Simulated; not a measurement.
# Re2Er, r2SCAN +U: a self-consistent calculation at fixed positions

Program: an electronic-structure code (development build), plane waves with its own PAW datasets. The cell is a known structure type with other elements put in, at an estimated volume. It was generated, and needn't be a real material.

## Input

Lengths are in Å, energies in eV and positions fractional. Keys for the starting density, mixing and convergence are left out.

```yaml
crystal:
  lattice:
    - [4.25766182, 0.0, 0.0]
    - [-2.12883041, 3.68724351, 0.0]
    - [0.0, 0.0, 3.34203582]
  atoms:
    - { symbol: Re, position: [0.3333, 0.6667, 0.5], spin: 2.0 }
    - { symbol: Re, position: [0.6666, 0.3333, 0.5], spin: 2.0 }
    - { symbol: Er, position: [0.0, 0.0, 0.0], spin: 3.0 }
kpoints:
  mp_grid: { grid: [5, 5, 5], shift: [0.0, 0.0, 0.0] }
magnetization:
  spin_polarized: true
scf:
  occupations: { method: fermi_dirac }
  lower_state_search: full
hamiltonian:
  pseudopotentials: { kind: paw }
  xc: r2scan
  hubbard:
    projectors: all-electron-ortho-atomic
    sites:
      - { species: Er, l: f, u_eff: 4.25 }
      - { species: Re, l: d, u_eff: 2.54 }
basis:
  ecutwfc: 500
```

## Result

- Free energy: -33853.4865 eV per cell, -11284.4955 eV per atom (its zero depends on the PAW datasets)
- Energy extrapolated to zero smearing: -33853.4354 eV per cell
- Valence electrons: 52
- k-points at the start of the run: 63 (the crystal's symmetry wasn't imposed)
- Spin: collinear
- Total spin moment of the cell: about 3.3 μB

Electrons near each atom are the smooth valence density's integral over a sphere (radii in Å: Re 1.40, Er 1.40). The spheres may overlap, only waves up to 11 Å⁻¹ are summed, and the values aren't ionic charges. The spin moments are the program's own, from other spheres that don't overlap.

| Atom | Electrons | Spin moment, μB |
|---|---|---|
| Re 1 | 14.11 | -0.11 |
| Re 2 | 14.11 | 0.26 |
| Er 3 | 20.17 | 3.05 |

Long-wave Fourier components of the smooth valence density, as the integral over the cell of the density times exp(-iG·r), in electrons:

| h k l | d, Å | Re | Im |
|---|---|---|---|
| 1 0 0 | 3.687 | 6.27 | -0.01 |
| 0 1 0 | 3.687 | 6.27 | 0.00 |
| 1 -1 0 | 3.687 | 6.27 | 0.00 |
| 0 0 1 | 3.342 | -3.17 | 0.00 |
| 1 0 1 | 2.476 | 18.9 | 0.00 |
| 1 0 -1 | 2.476 | 18.9 | 0.00 |
| 0 1 1 | 2.476 | 18.9 | 0.00 |
| 0 1 -1 | 2.476 | 18.9 | 0.00 |
| 1 -1 1 | 2.476 | 18.9 | 0.00 |
| 1 -1 -1 | 2.476 | 18.9 | 0.00 |
| 1 1 0 | 2.129 | 20.9 | 0.00 |
| 2 -1 0 | 2.129 | 20.9 | 0.01 |
| 1 -2 0 | 2.129 | 20.9 | 0.00 |
| 2 0 0 | 1.844 | 5.52 | 0.00 |

This state isn't known to be the ground state. An open f shell has many self-consistent states, and a run often ends in a higher one.
